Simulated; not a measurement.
# Pb2Ga4O8, r2SCAN: a self-consistent calculation at fixed positions

Program: an electronic-structure code (development build), plane waves with its own PAW datasets. The cell is strained, with displaced atoms. It was generated, and needn't be a real material.

## Input

Lengths are in Å, energies in eV and positions fractional. Keys for the starting density, mixing and convergence are left out.

```yaml
crystal:
  lattice:
    - [2.840865, -0.030607, 4.555897]
    - [0.000216, 8.509331, -0.057617]
    - [-2.528346, -0.030743, 4.563908]
  atoms:
    - { symbol: Pb, position: [0.058759, 0.258606, 0.965153] }
    - { symbol: Pb, position: [0.938264, 0.756901, 0.011264] }
    - { symbol: Ga, position: [0.310047, 0.042049, 0.383187] }
    - { symbol: Ga, position: [0.645494, 0.938532, 0.681012] }
    - { symbol: Ga, position: [0.638512, 0.55667, 0.770407] }
    - { symbol: Ga, position: [0.331557, 0.449567, 0.385384] }
    - { symbol: O, position: [0.384646, 0.069431, 0.991044] }
    - { symbol: O, position: [0.381445, 0.456055, 0.981433] }
    - { symbol: O, position: [0.973085, 0.00857, 0.684607] }
    - { symbol: O, position: [0.015538, 0.491037, 0.670762] }
    - { symbol: O, position: [0.631028, 0.844783, 0.326831] }
    - { symbol: O, position: [0.669896, 0.553829, 0.331345] }
    - { symbol: O, position: [0.644617, 0.738231, 0.858708] }
    - { symbol: O, position: [0.377182, 0.2413, 0.47574] }
kpoints:
  mp_grid: { grid: [4, 2, 4], shift: [0.0, 0.5, 0.5] }
magnetization:
  spin_polarized: false
scf:
  occupations: { method: fermi_dirac }
  lower_state_search: "off"
hamiltonian:
  pseudopotentials: { kind: paw }
  xc: r2scan
basis:
  ecutwfc: 500
```

## Result

- Free energy: -43549.4862 eV per cell, -3110.6776 eV per atom (its zero depends on the PAW datasets)
- Energy extrapolated to zero smearing: -43549.4862 eV per cell
- Valence electrons: 128
- k-points at the start of the run: 16
- Spin: not polarised

Electrons near each atom are the smooth valence density's integral over a sphere (radii in Å: Pb 1.40, Ga 1.40, O 0.95). The spheres may overlap, only waves up to 11 Å⁻¹ are summed, and the values aren't ionic charges.

| Atom | Electrons |
|---|---|
| Pb 1 | 11.86 |
| Pb 2 | 12.51 |
| Ga 3 | 13.00 |
| Ga 4 | 12.67 |
| Ga 5 | 14.69 |
| Ga 6 | 13.41 |
| O 7 | 5.70 |
| O 8 | 5.96 |
| O 9 | 5.79 |
| O 10 | 5.86 |
| O 11 | 5.77 |
| O 12 | 5.67 |
| O 13 | 5.98 |
| O 14 | 5.77 |

Long-wave Fourier components of the smooth valence density, as the integral over the cell of the density times exp(-iG·r), in electrons:

| h k l | d, Å | Re | Im |
|---|---|---|---|
| 0 1 0 | 8.509 | -2.91 | 3.99 |
| 1 0 0 | 4.693 | -14.3 | -0.16 |
| 0 0 1 | 4.560 | 0.22 | 12.1 |
| 1 0 1 | 4.560 | -3.79 | 14.2 |
| 0 2 0 | 4.254 | 23.2 | 2.23 |
| 1 -1 0 | 4.120 | 34.8 | 1.95 |
| 1 1 0 | 4.098 | -30.8 | -4.48 |
| 1 -1 1 | 4.042 | -7.85 | 0.97 |
| 0 1 -1 | 4.031 | 2.47 | 5.65 |
| 0 1 1 | 4.007 | -11.5 | 5.70 |
| 1 1 1 | 3.997 | 7.03 | -5.25 |
| 1 -2 0 | 3.162 | -18.8 | -6.79 |
| 1 2 0 | 3.142 | -20.8 | -5.63 |
| 1 -2 1 | 3.132 | -33.5 | -4.09 |

This state isn't known to be the ground state.
